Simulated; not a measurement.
# Ru2S6, PBE with spin-orbit coupling: a self-consistent calculation at fixed positions

Program: an electronic-structure code (development build), plane waves with its own PAW datasets. The cell is a known structure type with other elements put in, at an estimated volume. It was generated, and needn't be a real material.

## Input

Lengths are in Å, energies in eV and positions fractional. Keys for the starting density, mixing and convergence are left out.

```yaml
crystal:
  lattice:
    - [0.0, -3.286281, 4.843096]
    - [2.663025, -1.925584, -4.843096]
    - [3.768606, 1.925584, 4.843096]
  atoms:
    - { symbol: Ru, position: [0.0, 0.0, 0.0], spin: 2, spin_axis: [0.58595, 0.29939, 0.75301] }
    - { symbol: Ru, position: [0.5, 0.5, 0.5], spin: 2, spin_axis: [0.58595, 0.29939, 0.75301] }
    - { symbol: S, position: [0.417, 0.917, 0.75] }
    - { symbol: S, position: [0.083, 0.25, 0.75] }
    - { symbol: S, position: [0.75, 0.583, 0.75] }
    - { symbol: S, position: [0.583, 0.083, 0.25] }
    - { symbol: S, position: [0.917, 0.75, 0.25] }
    - { symbol: S, position: [0.25, 0.417, 0.25] }
kpoints:
  mp_grid: { grid: [4, 4, 4], shift: [0.0, 0.0, 0.5] }
magnetization:
  noncollinear: true
  spin_orbit: true
scf:
  occupations: { method: fermi_dirac }
hamiltonian:
  pseudopotentials: { kind: paw_fr }
  xc: pbe
basis:
  ecutwfc: 420
```

## Result

- Free energy: -17172.0496 eV per cell, -2146.5062 eV per atom (its zero depends on the PAW datasets)
- Energy extrapolated to zero smearing: -17171.9371 eV per cell
- Valence electrons: 68
- k-points at the start of the run: 32
- Spin: spinor wavefunctions, with every site's spin moment under 0.01 μB

Electrons near each atom are the smooth valence density's integral over a sphere (radii in Å: Ru 1.40, S 1.32). The spheres may overlap, only waves up to 11 Å⁻¹ are summed, and the values aren't ionic charges.

| Atom | Electrons |
|---|---|
| Ru 1 | 15.24 |
| Ru 2 | 15.24 |
| S 3 | 5.15 |
| S 4 | 5.15 |
| S 5 | 5.15 |
| S 6 | 5.15 |
| S 7 | 5.15 |
| S 8 | 5.15 |

Long-wave Fourier components of the smooth valence density, as its integral over the cell times exp(-iG·r), in electrons:

| h k l | d, Å | Re | Im |
|---|---|---|---|
| 1 0 1 | 4.313 | 24.3 | 0.00 |
| 1 -1 0 | 4.313 | 24.3 | 0.00 |
| 0 1 -1 | 4.313 | 24.3 | 0.00 |
| 1 0 -1 | 3.190 | 20.2 | 0.00 |
| 0 1 1 | 3.190 | 20.2 | 0.00 |
| 1 -1 2 | 3.190 | 20.2 | 0.00 |
| 1 1 0 | 2.926 | 11.4 | 0.00 |
| 2 -1 1 | 2.926 | 11.4 | 0.00 |
| 1 -2 1 | 2.926 | 11.4 | 0.00 |
| 0 0 2 | 2.736 | 4.69 | 0.00 |
| 1 1 -1 | 2.581 | -9.63 | 0.00 |
| 2 -1 0 | 2.581 | 9.63 | 0.00 |
| 1 1 1 | 2.581 | 9.63 | 0.00 |
| 2 -1 2 | 2.581 | -9.63 | 0.00 |

This state isn't known to be the ground state.
